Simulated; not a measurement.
# Mn2SGd2, PBE +U: a self-consistent calculation at fixed positions

Program: an electronic-structure code (development build), plane waves with its own PAW datasets. The cell is a known structure type with other elements put in, at an estimated volume. It was generated, and needn't be a real material.

## Input

Lengths are in Å, energies in eV and positions fractional. Keys for the starting density, mixing and convergence are left out.

```yaml
crystal:
  lattice:
    - [-2.10281826, 2.82180437, 4.37625671]
    - [4.20563652, 0.0, 0.0]
    - [2.10281826, 2.82180437, -4.37625671]
  atoms:
    - { symbol: Mn, position: [0.7242, 0.5, 0.7242], spin: -4.5 }
    - { symbol: Mn, position: [0.2758, 0.5, 0.2758], spin: -4.5 }
    - { symbol: S, position: [0.0, 0.0, 0.0] }
    - { symbol: Gd, position: [0.29613, 0.79613, 0.70387], spin: 7.0 }
    - { symbol: Gd, position: [0.70387, 0.20387, 0.29613], spin: 7.0 }
kpoints:
  mp_grid: { grid: [4, 5, 4], shift: [0.5, 0.5, 0.5] }
magnetization:
  spin_polarized: true
scf:
  occupations: { method: fermi_dirac }
hamiltonian:
  pseudopotentials: { kind: paw }
  xc: pbe
  hubbard:
    projectors: all-electron-ortho-atomic
    sites:
      - { species: Gd, l: f, u_eff: 5.52 }
      - { species: Mn, l: d, u_eff: 4.24 }
      - { species: S, l: p, u_eff: 0.0 }
    v: [{ species: [Gd, S], l: [f, p], v: 1.15, r_cut: 4.005 }]
basis:
  ecutwfc: 420
```

## Result

- Free energy: -27361.0671 eV per cell, -5472.2134 eV per atom (its zero depends on the PAW datasets)
- Energy extrapolated to zero smearing: -27361.0067 eV per cell
- Valence electrons: 72
- k-points at the start of the run: 26
- Spin: collinear
- Total spin moment of the cell: about 7.6 μB

Electrons near each atom are the smooth valence density's integral over a sphere (radii in Å: Mn 1.40, S 1.32, Gd 1.40). The spheres may overlap, only waves up to 11 Å⁻¹ are summed, and the values aren't ionic charges. The spin moments are the program's own, from other spheres that don't overlap.

| Atom | Electrons | Spin moment, μB |
|---|---|---|
| Mn 1 | 14.26 | -4.00 |
| Mn 2 | 14.26 | -4.00 |
| S 3 | 5.32 | -0.03 |
| Gd 4 | 15.81 | 7.46 |
| Gd 5 | 15.81 | 7.46 |

Long-wave Fourier components of the smooth valence density, as its integral over the cell times exp(-iG·r), in electrons:

| h k l | d, Å | Re | Im |
|---|---|---|---|
| 0 0 1 | 4.743 | -7.93 | 0.00 |
| 1 0 0 | 4.743 | -7.93 | 0.00 |
| 1 0 -1 | 4.376 | 6.22 | 0.00 |
| 0 1 0 | 3.791 | -12.7 | 0.00 |
| 1 -1 -1 | 3.791 | -12.7 | 0.00 |
| 0 1 1 | 3.372 | -16.0 | 0.00 |
| 1 -1 0 | 3.372 | -16.0 | 0.00 |
| 1 0 1 | 2.822 | 3.25 | 0.00 |
| 0 1 -1 | 2.671 | 20.7 | 0.00 |
| 1 1 0 | 2.671 | 20.7 | 0.00 |
| 1 -1 -2 | 2.671 | 20.7 | 0.00 |
| 2 -1 -1 | 2.671 | 20.7 | 0.00 |
| 1 0 -2 | 2.592 | 12.7 | 0.00 |
| 2 0 -1 | 2.592 | 12.7 | 0.00 |

This state isn't known to be the ground state.
